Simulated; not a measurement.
# BTlF6, revPBE: a self-consistent calculation at fixed positions

Program: an electronic-structure code (development build), plane waves with its own PAW datasets. The cell is a known structure type with other elements put in, at an estimated volume. It was generated, and needn't be a real material.

## Input

Lengths are in Å, energies in eV and positions fractional. Keys for the starting density, mixing and convergence are left out.

```yaml
crystal:
  lattice:
    - [2.523327, 4.370527, 0.0]
    - [-2.523327, 4.370527, 0.0]
    - [-2.523327, 1.456839, 4.473094]
  atoms:
    - { symbol: B, position: [0.0, 0.0, 0.0] }
    - { symbol: Tl, position: [0.5, 0.0, 0.5] }
    - { symbol: F, position: [0.239, 0.859, 0.76] }
    - { symbol: F, position: [0.902, 0.479, 0.76] }
    - { symbol: F, position: [0.619, 0.142, 0.76] }
    - { symbol: F, position: [0.761, 0.141, 0.24] }
    - { symbol: F, position: [0.098, 0.521, 0.24] }
    - { symbol: F, position: [0.381, 0.858, 0.24] }
kpoints:
  mp_grid: { grid: [4, 5, 4], shift: [0.0, 0.5, 0.0] }
magnetization:
  spin_polarized: false
scf:
  occupations: { method: methfessel_paxton, width: 0.0433 }
  lower_state_search: "off"
hamiltonian:
  pseudopotentials: { kind: paw }
  xc: revpbe
total_charge: 1
basis:
  ecutwfc: 420
```

## Result

- Free energy: -16466.9917 eV per cell, -2058.3740 eV per atom (its zero depends on the PAW datasets)
- Energy extrapolated to zero smearing: -16466.9904 eV per cell
- Valence electrons: 57
- k-points at the start of the run: 42
- Spin: not polarised

Electrons near each atom are the smooth valence density's integral over a sphere (radii in Å: B 1.15, Tl 1.40, F 0.96). The spheres may overlap, only waves up to 11 Å⁻¹ are summed, and the values aren't ionic charges.

| Atom | Electrons |
|---|---|
| B 1 | 1.96 |
| Tl 2 | 11.55 |
| F 3 | 6.61 |
| F 4 | 6.61 |
| F 5 | 6.61 |
| F 6 | 6.61 |
| F 7 | 6.61 |
| F 8 | 6.61 |

Long-wave Fourier components of the smooth valence density, as its integral over the cell times exp(-iG·r), in electrons:

| h k l | d, Å | Re | Im |
|---|---|---|---|
| 0 0 1 | 4.473 | -5.21 | 0.00 |
| 0 1 1 | 4.156 | -5.45 | 0.00 |
| 1 0 0 | 4.156 | -5.45 | 0.00 |
| 1 1 0 | 4.156 | -5.45 | 0.00 |
| 1 1 1 | 3.662 | 12.4 | 0.00 |
| 0 1 0 | 3.662 | 12.4 | 0.00 |
| 1 0 -1 | 3.662 | 12.4 | 0.00 |
| 0 1 2 | 2.661 | 4.09 | 0.00 |
| 1 0 1 | 2.661 | 4.09 | 0.00 |
| 1 1 -1 | 2.661 | 4.09 | 0.00 |
| 1 2 1 | 2.523 | -7.84 | 0.00 |
| 1 -1 -1 | 2.523 | -7.84 | 0.00 |
| 2 1 0 | 2.523 | -7.84 | 0.00 |
| 0 1 -1 | 2.287 | -5.59 | 0.00 |

This state isn't known to be the ground state.
